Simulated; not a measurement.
# Ba2CaTeO6, a composed functional: a self-consistent calculation at fixed positions

Program: an electronic-structure code (development build), plane waves with its own PAW datasets. The cell matches entry 2311579 of the Crystallography Open Database, at 0.985 times its volume per atom.

## Input

Lengths are in Å, energies in eV and positions fractional. Keys for the starting density, mixing and convergence are left out.

```yaml
crystal:
  lattice:
    - [0.0, 4.155189, 4.155189]
    - [4.155189, 0.0, 4.155189]
    - [4.155189, 4.155189, 0.0]
  atoms:
    - { symbol: Ba, position: [0.25, 0.25, 0.25] }
    - { symbol: Ba, position: [0.75, 0.75, 0.75] }
    - { symbol: Ca, position: [0.0, 0.0, 0.0] }
    - { symbol: Te, position: [0.5, 0.5, 0.5] }
    - { symbol: O, position: [0.731, 0.269, 0.269] }
    - { symbol: O, position: [0.269, 0.731, 0.269] }
    - { symbol: O, position: [0.269, 0.731, 0.731] }
    - { symbol: O, position: [0.731, 0.269, 0.731] }
    - { symbol: O, position: [0.269, 0.269, 0.731] }
    - { symbol: O, position: [0.731, 0.731, 0.269] }
kpoints:
  mp_grid: { grid: [4, 4, 4], shift: [0.0, 0.0, 0.0] }
magnetization:
  spin_polarized: false
scf:
  occupations: { method: fermi_dirac }
  lower_state_search: "off"
hamiltonian:
  pseudopotentials: { kind: paw }
  xc: { exchange: slater, correlation: lda }
basis:
  ecutwfc: 420
```

## Result

- Free energy: -23500.5593 eV per cell, -2350.0559 eV per atom (its zero depends on the PAW datasets)
- Energy extrapolated to zero smearing: -23500.5593 eV per cell
- Valence electrons: 82
- k-points at the start of the run: 8
- Spin: not polarised

Electrons near each atom are the smooth valence density's integral over a sphere (radii in Å: Ba 1.40, Ca 1.40, Te 1.40, O 0.95). The spheres may overlap, only waves up to 11 Å⁻¹ are summed, and the values aren't ionic charges.

| Atom | Electrons |
|---|---|
| Ba 1 | 7.36 |
| Ba 2 | 7.36 |
| Ca 3 | 8.90 |
| Te 4 | 15.51 |
| O 5 | 5.72 |
| O 6 | 5.72 |
| O 7 | 5.72 |
| O 8 | 5.72 |
| O 9 | 5.72 |
| O 10 | 5.72 |

Long-wave Fourier components of the smooth valence density, as its integral over the cell times exp(-iG·r), in electrons:

| h k l | d, Å | Re | Im |
|---|---|---|---|
| 0 0 1 | 4.798 | -8.54 | 0.00 |
| 0 1 0 | 4.798 | -8.54 | 0.00 |
| 1 0 0 | 4.798 | -8.54 | 0.00 |
| 1 1 1 | 4.798 | -8.54 | 0.00 |
| 0 1 1 | 4.155 | 18.4 | 0.00 |
| 1 0 1 | 4.155 | 18.4 | 0.00 |
| 1 1 0 | 4.155 | 18.4 | 0.00 |
| 0 1 -1 | 2.938 | 12.7 | 0.00 |
| 1 0 -1 | 2.938 | 12.7 | 0.00 |
| 1 1 2 | 2.938 | 12.7 | 0.00 |
| 1 2 1 | 2.938 | 12.7 | 0.00 |
| 1 -1 0 | 2.938 | 12.7 | 0.00 |
| 2 1 1 | 2.938 | 12.7 | 0.00 |
| 0 1 2 | 2.506 | -2.11 | 0.00 |

This state isn't known to be the ground state.
